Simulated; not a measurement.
# Al3Si2Tb2, a composed functional: a self-consistent calculation at fixed positions

Program: an electronic-structure code (development build), plane waves with its own PAW datasets. The cell is strained, with displaced atoms. It was generated, and needn't be a real material.

## Input

Lengths are in Å, energies in eV and positions fractional. Keys for the starting density, mixing and convergence are left out.

```yaml
crystal:
  lattice:
    - [0.014746, 4.053306, -0.030506]
    - [5.046177, -2.008066, 0.001215]
    - [1.281104, 0.053592, -6.532946]
  atoms:
    - { symbol: Al, position: [0.023022, 0.014981, 0.996801] }
    - { symbol: Al, position: [0.279909, 0.616361, 0.859285] }
    - { symbol: Al, position: [0.725735, 0.383794, 0.120897] }
    - { symbol: Si, position: [0.073366, 0.17393, 0.355697] }
    - { symbol: Si, position: [0.915814, 0.839698, 0.646404] }
    - { symbol: Tb, position: [0.608136, 0.230097, 0.672589] }
    - { symbol: Tb, position: [0.361456, 0.764247, 0.316557] }
kpoints:
  mp_grid: { grid: [5, 4, 3], shift: [0.0, 0.5, 0.0] }
magnetization:
  spin_polarized: false
scf:
  occupations: { method: fermi_dirac, width: 0.0421 }
hamiltonian:
  pseudopotentials: { kind: paw }
  xc: { exchange: r2scan, correlation: pbe }
basis:
  ecutwfc: 500
```

## Result

- Free energy: -22803.1755 eV per cell, -3257.5965 eV per atom (its zero depends on the PAW datasets)
- Energy extrapolated to zero smearing: -22803.1606 eV per cell
- Valence electrons: 55
- k-points at the start of the run: 30
- Spin: not polarised

Electrons near each atom are the smooth valence density's integral over a sphere (radii in Å: Al 1.40, Si 1.40, Tb 1.40). The spheres may overlap, only waves up to 11 Å⁻¹ are summed, and the values aren't ionic charges.

| Atom | Electrons |
|---|---|
| Al 1 | 2.08 |
| Al 2 | 2.12 |
| Al 3 | 2.10 |
| Si 4 | 3.62 |
| Si 5 | 3.63 |
| Tb 6 | 16.90 |
| Tb 7 | 16.86 |

Long-wave Fourier components of the smooth valence density, as its integral over the cell times exp(-iG·r), in electrons:

| h k l | d, Å | Re | Im |
|---|---|---|---|
| 0 0 1 | 6.529 | -13.3 | -0.24 |
| 0 1 0 | 4.956 | 5.03 | -0.22 |
| 0 1 1 | 4.381 | 18.9 | 1.24 |
| 1 0 0 | 3.757 | -15.2 | -1.89 |
| 1 -1 0 | 3.746 | -17.7 | -1.42 |
| 0 1 -1 | 3.622 | -22.7 | 0.26 |
| 1 0 1 | 3.388 | -8.97 | -1.19 |
| 1 -1 -1 | 3.336 | -7.47 | -0.58 |
| 0 0 2 | 3.264 | -15.3 | -1.01 |
| 1 -1 1 | 3.168 | 20.8 | 2.32 |
| 1 0 -1 | 3.139 | 21.6 | 1.36 |
| 0 1 2 | 3.009 | -18.0 | -1.89 |
| 1 0 2 | 2.579 | 20.6 | 3.26 |
| 1 1 0 | 2.566 | 12.7 | 1.35 |

This state isn't known to be the ground state.
